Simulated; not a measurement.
# Co2, PBE: a self-consistent calculation at fixed positions

Program: an electronic-structure code (development build), plane waves with its own PAW datasets. The cell is a known structure type with other elements put in, at an estimated volume. It was generated, and needn't be a real material.

## Input

Lengths are in Å, energies in eV and positions fractional. Keys for the starting density, mixing and convergence are left out.

```yaml
crystal:
  lattice:
    - [2.44515255, 0.0, 0.0]
    - [0.0, 2.44515255, 0.0]
    - [0.0, 0.0, 3.4579679]
  atoms:
    - { symbol: Co, position: [0.0, 0.0, 0.0], spin: 2.96, spin_axis: [0.0, 0.0, 1.0] }
    - { symbol: Co, position: [0.5, 0.5, 0.5], spin: 2.96, spin_axis: [0.86603, 0.0, -0.5] }
kpoints:
  mp_grid: { grid: [7, 7, 5], shift: [0.0, 0.0, 0.5] }
magnetization:
  noncollinear: true
  spin_orbit: false
scf:
  occupations: { method: gaussian, width: 0.1035 }
hamiltonian:
  pseudopotentials: { kind: paw }
  xc: pbe
basis:
  ecutwfc: 420
```

## Result

The moments were held by a constraint that the input above leaves out: spin_locking {"lock_directions": true}.

- Free energy: -10251.9518 eV per cell, -5125.9759 eV per atom (its zero depends on the PAW datasets)
- Energy extrapolated to zero smearing: -10251.9438 eV per cell
- Valence electrons: 34
- k-points at the start of the run: 30
- Spin: spinor wavefunctions, with every site's spin moment under 0.01 μB

Electrons near each atom are the smooth valence density's integral over a sphere (radii in Å: Co 1.39). The spheres may overlap, only waves up to 11 Å⁻¹ are summed, and the values aren't ionic charges.

| Atom | Electrons |
|---|---|
| Co 1 | 17.34 |
| Co 2 | 17.34 |

Long-wave Fourier components of the smooth valence density, as its integral over the cell times exp(-iG·r), in electrons:

| h k l | d, Å | Re | Im |
|---|---|---|---|
| 0 1 1 | 1.996 | 19.0 | 0.00 |
| 0 1 -1 | 1.996 | 19.0 | 0.00 |
| 1 0 1 | 1.996 | 19.0 | 0.00 |
| 1 0 -1 | 1.996 | 19.0 | 0.00 |
| 0 0 2 | 1.729 | 16.6 | 0.00 |
| 1 1 0 | 1.729 | 16.6 | 0.00 |
| 1 -1 0 | 1.729 | 16.6 | 0.00 |
| 1 1 2 | 1.223 | 10.5 | 0.00 |
| 1 1 -2 | 1.223 | 10.5 | 0.00 |
| 1 -1 2 | 1.223 | 10.5 | 0.00 |
| 1 -1 -2 | 1.223 | 10.5 | 0.00 |
| 0 2 0 | 1.223 | 10.5 | 0.00 |
| 2 0 0 | 1.223 | 10.5 | 0.00 |
| 0 1 3 | 1.043 | 7.66 | 0.00 |
